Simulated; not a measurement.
# NiF6K2Tl, PBE +U: a self-consistent calculation at fixed positions

Program: an electronic-structure code (development build), plane waves with its own PAW datasets. The cell is a known structure type with other elements put in, at an estimated volume. It was generated, and needn't be a real material.

## Input

Lengths are in Å, energies in eV and positions fractional. Keys for the starting density, mixing and convergence are left out.

```yaml
crystal:
  lattice:
    - [0.0, 4.45397891, 4.45397891]
    - [4.45397891, 0.0, 4.45397891]
    - [4.45397891, 4.45397891, 0.0]
  atoms:
    - { symbol: Ni, position: [0.0, 0.0, 0.0] }
    - { symbol: F, position: [0.79, 0.21, 0.21] }
    - { symbol: F, position: [0.21, 0.79, 0.21] }
    - { symbol: F, position: [0.21, 0.79, 0.79] }
    - { symbol: F, position: [0.79, 0.21, 0.79] }
    - { symbol: F, position: [0.21, 0.21, 0.79] }
    - { symbol: F, position: [0.79, 0.79, 0.21] }
    - { symbol: K, position: [0.25, 0.25, 0.25] }
    - { symbol: K, position: [0.75, 0.75, 0.75] }
    - { symbol: Tl, position: [0.5, 0.5, 0.5] }
kpoints:
  mp_grid: { grid: [4, 4, 4], shift: [0.0, 0.0, 0.0] }
magnetization:
  spin_polarized: true
scf:
  occupations: { method: fermi_dirac, width: 0.0466 }
  lower_state_search: standard
hamiltonian:
  pseudopotentials: { kind: paw }
  xc: pbe
  hubbard:
    projectors: atomic
    sites: [{ species: Ni, l: d, u: 7.61, j: 0.77 }]
    double_counting: amf
basis:
  ecutwfc: 420
```

## Result

- Free energy: -25216.8755 eV per cell, -2521.6875 eV per atom (its zero depends on the PAW datasets)
- Energy extrapolated to zero smearing: -25216.8755 eV per cell
- Valence electrons: 91
- k-points at the start of the run: 36 (the crystal's symmetry wasn't imposed)
- Spin: collinear
- Total spin moment of the cell: about 1.0 μB

Electrons near each atom are the smooth valence density's integral over a sphere (radii in Å: Ni 1.38, F 0.96, K 1.40, Tl 1.40). The spheres may overlap, only waves up to 11 Å⁻¹ are summed, and the values aren't ionic charges. The spin moments are the program's own, from other spheres that don't overlap.

| Atom | Electrons | Spin moment, μB |
|---|---|---|
| Ni 1 | 18.53 | 0.67 |
| F 2 | 6.70 | 0.02 |
| F 3 | 6.72 | 0.06 |
| F 4 | 6.70 | 0.02 |
| F 5 | 6.72 | 0.06 |
| F 6 | 6.72 | 0.06 |
| F 7 | 6.72 | 0.06 |
| K 8 | 7.77 | 0.00 |
| K 9 | 7.77 | 0.00 |
| Tl 10 | 11.15 | 0.02 |

Eigenvalues of the Hubbard occupation matrices (spin up; spin down):

- Ni 1 3d: 0.27 1.00 1.00 1.00 1.00; 0.35 0.36 1.00 1.00 1.00

Long-wave Fourier components of the smooth valence density, as its integral over the cell times exp(-iG·r), in electrons:

| h k l | d, Å | Re | Im |
|---|---|---|---|
| 1 1 1 | 5.143 | 15.4 | 0.00 |
| 0 1 0 | 5.143 | 15.4 | 0.00 |
| 1 0 0 | 5.143 | 15.4 | 0.00 |
| 0 0 1 | 5.143 | 15.4 | 0.00 |
| 0 1 1 | 4.454 | 25.8 | 0.00 |
| 1 0 1 | 4.454 | 25.8 | 0.00 |
| 1 1 0 | 4.454 | 25.8 | 0.00 |
| 0 1 -1 | 3.149 | 22.7 | 0.00 |
| 1 0 -1 | 3.149 | 22.7 | 0.00 |
| 1 1 2 | 3.149 | 22.7 | 0.00 |
| 1 2 1 | 3.149 | 22.7 | 0.00 |
| 1 -1 0 | 3.149 | 22.7 | 0.00 |
| 2 1 1 | 3.149 | 22.7 | 0.00 |
| 0 2 1 | 2.686 | 4.39 | 0.00 |

This state isn't known to be the ground state.
